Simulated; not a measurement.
# Dy2Eu2Cu2Se2, r2SCAN: a self-consistent calculation at fixed positions

Program: an electronic-structure code (development build), plane waves with its own PAW datasets. The cell is a known structure type with other elements put in, at an estimated volume. It was generated, and needn't be a real material.

## Input

Lengths are in Å, energies in eV and positions fractional. Keys for the starting density, mixing and convergence are left out.

```yaml
crystal:
  lattice:
    - [4.357964, 0.0, 0.0]
    - [0.0, 4.357964, 0.0]
    - [0.0, 0.0, 9.46893]
  atoms:
    - { symbol: Dy, position: [0.25, 0.75, 0.5] }
    - { symbol: Dy, position: [0.75, 0.25, 0.5] }
    - { symbol: Eu, position: [0.25, 0.25, 0.1635] }
    - { symbol: Eu, position: [0.75, 0.75, 0.8365] }
    - { symbol: Cu, position: [0.25, 0.75, 0.0] }
    - { symbol: Cu, position: [0.75, 0.25, 0.0] }
    - { symbol: Se, position: [0.25, 0.25, 0.6698] }
    - { symbol: Se, position: [0.75, 0.75, 0.3302] }
kpoints:
  mp_grid: { grid: [4, 4, 2], shift: [0.5, 0.5, 0.5] }
magnetization:
  spin_polarized: false
scf:
  occupations: { method: fermi_dirac }
  lower_state_search: standard
hamiltonian:
  pseudopotentials: { kind: paw }
  xc: r2scan
basis:
  ecutwfc: 500
```

## Result

- Free energy: -62994.9947 eV per cell, -7874.3743 eV per atom (its zero depends on the PAW datasets)
- Energy extrapolated to zero smearing: -62994.5799 eV per cell
- Valence electrons: 144
- k-points at the start of the run: 16 (the crystal's symmetry wasn't imposed)
- Spin: not polarised

Electrons near each atom are the smooth valence density's integral over a sphere (radii in Å: Dy 1.40, Eu 1.40, Cu 1.40, Se 1.40). The spheres may overlap, only waves up to 11 Å⁻¹ are summed, and the values aren't ionic charges.

| Atom | Electrons |
|---|---|
| Dy 1 | 18.19 |
| Dy 2 | 18.19 |
| Eu 3 | 14.83 |
| Eu 4 | 14.83 |
| Cu 5 | 18.62 |
| Cu 6 | 18.62 |
| Se 7 | 15.27 |
| Se 8 | 15.27 |

Long-wave Fourier components of the smooth valence density, as its integral over the cell times exp(-iG·r), in electrons:

| h k l | d, Å | Re | Im |
|---|---|---|---|
| 0 0 1 | 9.469 | 0.74 | 0.00 |
| 0 0 2 | 4.734 | 40.0 | 0.00 |
| 1 0 0 | 4.358 | 0.03 | 0.00 |
| 0 1 1 | 3.959 | 1.95 | 0.00 |
| 0 1 -1 | 3.959 | -1.95 | 0.00 |
| 1 0 1 | 3.959 | 1.95 | 0.00 |
| 1 0 -1 | 3.959 | -1.95 | 0.00 |
| 0 1 2 | 3.206 | -37.1 | 0.00 |
| 0 1 -2 | 3.206 | 37.1 | 0.00 |
| 1 0 2 | 3.206 | -37.1 | 0.00 |
| 1 0 -2 | 3.206 | 37.1 | 0.00 |
| 0 0 3 | 3.156 | 6.22 | 0.00 |
| 1 1 0 | 3.082 | 13.1 | 0.00 |
| 1 -1 0 | 3.082 | -13.1 | 0.00 |

This state isn't known to be the ground state.
